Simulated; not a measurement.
# Br2Ru4Si4, a composed functional: a self-consistent calculation at fixed positions

Program: an electronic-structure code (development build), plane waves with its own PAW datasets. The cell is a crystal's, with a point defect. It was generated, and needn't be a real material.

## Input

Lengths are in Å, energies in eV and positions fractional. Keys for the starting density, mixing and convergence are left out.

```yaml
crystal:
  lattice:
    - [-2.031562, 6.466645, 4.737208]
    - [4.101203, -0.014648, 0.035048]
    - [2.002267, 2.165961, -4.763074]
  atoms:
    - { symbol: Br, position: [0.351359, 0.224949, 0.849247] }
    - { symbol: Ru, position: [0.864367, 0.225269, 0.388227] }
    - { symbol: Ru, position: [0.10591, 0.780553, 0.602994] }
    - { symbol: Ru, position: [0.620911, 0.762395, 0.089306] }
    - { symbol: Si, position: [0.184421, 0.373488, 0.452715] }
    - { symbol: Si, position: [0.693289, 0.369801, 0.930658] }
    - { symbol: Si, position: [0.302176, 0.65301, 0.057887] }
    - { symbol: Si, position: [0.812446, 0.630732, 0.542919] }
    - { symbol: Br, position: [0.999699, 0.982533, 0.01248] }
    - { symbol: Ru, position: [0.503959, 0.021755, 0.49067] }
kpoints:
  mp_grid: { grid: [3, 5, 4], shift: [0.0, 0.0, 0.0] }
magnetization:
  spin_polarized: false
scf:
  occupations: { method: gaussian, width: 0.1233 }
  lower_state_search: "off"
hamiltonian:
  pseudopotentials: { kind: paw }
  xc: { exchange: r2scan, correlation: pbe }
total_charge: -1
basis:
  ecutwfc: 500
```

## Result

- Free energy: -31680.9419 eV per cell, -3168.0942 eV per atom (its zero depends on the PAW datasets)
- Energy extrapolated to zero smearing: -31680.9061 eV per cell
- Valence electrons: 95
- k-points at the start of the run: 31
- Spin: not polarised

Electrons near each atom are the smooth valence density's integral over a sphere (radii in Å: Br 1.40, Ru 1.40, Si 1.40). The spheres may overlap, only waves up to 11 Å⁻¹ are summed, and the values aren't ionic charges.

| Atom | Electrons |
|---|---|
| Br 1 | 6.57 |
| Ru 2 | 15.48 |
| Ru 3 | 15.54 |
| Ru 4 | 15.36 |
| Si 5 | 4.00 |
| Si 6 | 3.76 |
| Si 7 | 3.65 |
| Si 8 | 4.11 |
| Br 9 | 6.17 |
| Ru 10 | 14.76 |

Long-wave Fourier components of the smooth valence density, as its integral over the cell times exp(-iG·r), in electrons:

| h k l | d, Å | Re | Im |
|---|---|---|---|
| 1 0 0 | 7.848 | -1.20 | 7.78 |
| 0 0 1 | 5.138 | -15.1 | -4.70 |
| 1 0 -1 | 4.774 | -25.7 | 0.20 |
| 1 0 1 | 3.942 | 6.01 | 7.20 |
| 2 0 0 | 3.924 | 11.1 | -8.56 |
| 0 1 0 | 3.791 | 16.2 | 6.79 |
| 1 -1 -1 | 3.745 | 9.08 | 7.88 |
| 1 -1 0 | 3.658 | -10.6 | 3.02 |
| 0 1 1 | 3.618 | -13.8 | 8.23 |
| 2 0 -1 | 3.485 | -13.4 | -7.02 |
| 1 1 0 | 3.213 | -0.80 | -2.38 |
| 2 -1 -1 | 3.183 | -4.82 | -2.39 |
| 2 -1 0 | 2.983 | -14.2 | -4.75 |
| 1 1 1 | 2.963 | -14.6 | -5.83 |

This state isn't known to be the ground state.
